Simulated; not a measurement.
# Ba2CoO6N, r2SCAN: a self-consistent calculation at fixed positions

Program: an electronic-structure code (development build), plane waves with its own PAW datasets. The cell is a known structure type with other elements put in, at an estimated volume. It was generated, and needn't be a real material.

## Input

Lengths are in Å, energies in eV and positions fractional. Keys for the starting density, mixing and convergence are left out.

```yaml
crystal:
  lattice:
    - [0.0, 4.020655, 4.020655]
    - [4.020655, 0.0, 4.020655]
    - [4.020655, 4.020655, 0.0]
  atoms:
    - { symbol: Ba, position: [0.25, 0.25, 0.25] }
    - { symbol: Ba, position: [0.75, 0.75, 0.75] }
    - { symbol: Co, position: [0.0, 0.0, 0.0] }
    - { symbol: O, position: [0.738, 0.262, 0.262] }
    - { symbol: O, position: [0.262, 0.738, 0.262] }
    - { symbol: O, position: [0.262, 0.738, 0.738] }
    - { symbol: O, position: [0.738, 0.262, 0.738] }
    - { symbol: O, position: [0.262, 0.262, 0.738] }
    - { symbol: O, position: [0.738, 0.738, 0.262] }
    - { symbol: "N", position: [0.5, 0.5, 0.5] }
kpoints:
  mp_grid: { grid: [4, 4, 4], shift: [0.0, 0.0, 0.0] }
magnetization:
  spin_polarized: false
scf:
  occupations: { method: fermi_dirac }
  lower_state_search: "off"
hamiltonian:
  pseudopotentials: { kind: paw }
  xc: r2scan
total_charge: -1
basis:
  ecutwfc: 500
```

## Result

- Free energy: -20840.0289 eV per cell, -2084.0029 eV per atom (its zero depends on the PAW datasets)
- Energy extrapolated to zero smearing: -20839.8888 eV per cell
- Valence electrons: 79
- k-points at the start of the run: 8
- Spin: not polarised

Electrons near each atom are the smooth valence density's integral over a sphere (radii in Å: Ba 1.40, Co 1.39, O 0.95, N 1.02). The spheres may overlap, only waves up to 11 Å⁻¹ are summed, and the values aren't ionic charges.

| Atom | Electrons |
|---|---|
| Ba 1 | 7.41 |
| Ba 2 | 7.41 |
| Co 3 | 16.51 |
| O 4 | 5.56 |
| O 5 | 5.56 |
| O 6 | 5.56 |
| O 7 | 5.56 |
| O 8 | 5.56 |
| O 9 | 5.56 |
| N 10 | 4.18 |

Long-wave Fourier components of the smooth valence density, as its integral over the cell times exp(-iG·r), in electrons:

| h k l | d, Å | Re | Im |
|---|---|---|---|
| 0 0 1 | 4.643 | 8.21 | 0.00 |
| 0 1 0 | 4.643 | 8.21 | 0.00 |
| 1 0 0 | 4.643 | 8.21 | 0.00 |
| 1 1 1 | 4.643 | 8.21 | 0.00 |
| 0 1 1 | 4.021 | 17.5 | 0.00 |
| 1 0 1 | 4.021 | 17.5 | 0.00 |
| 1 1 0 | 4.021 | 17.5 | 0.00 |
| 0 1 -1 | 2.843 | 12.6 | 0.00 |
| 1 0 -1 | 2.843 | 12.6 | 0.00 |
| 1 1 2 | 2.843 | 12.6 | 0.00 |
| 1 2 1 | 2.843 | 12.6 | 0.00 |
| 1 -1 0 | 2.843 | 12.6 | 0.00 |
| 2 1 1 | 2.843 | 12.6 | 0.00 |
| 0 1 2 | 2.425 | 9.20 | 0.00 |

This state isn't known to be the ground state.
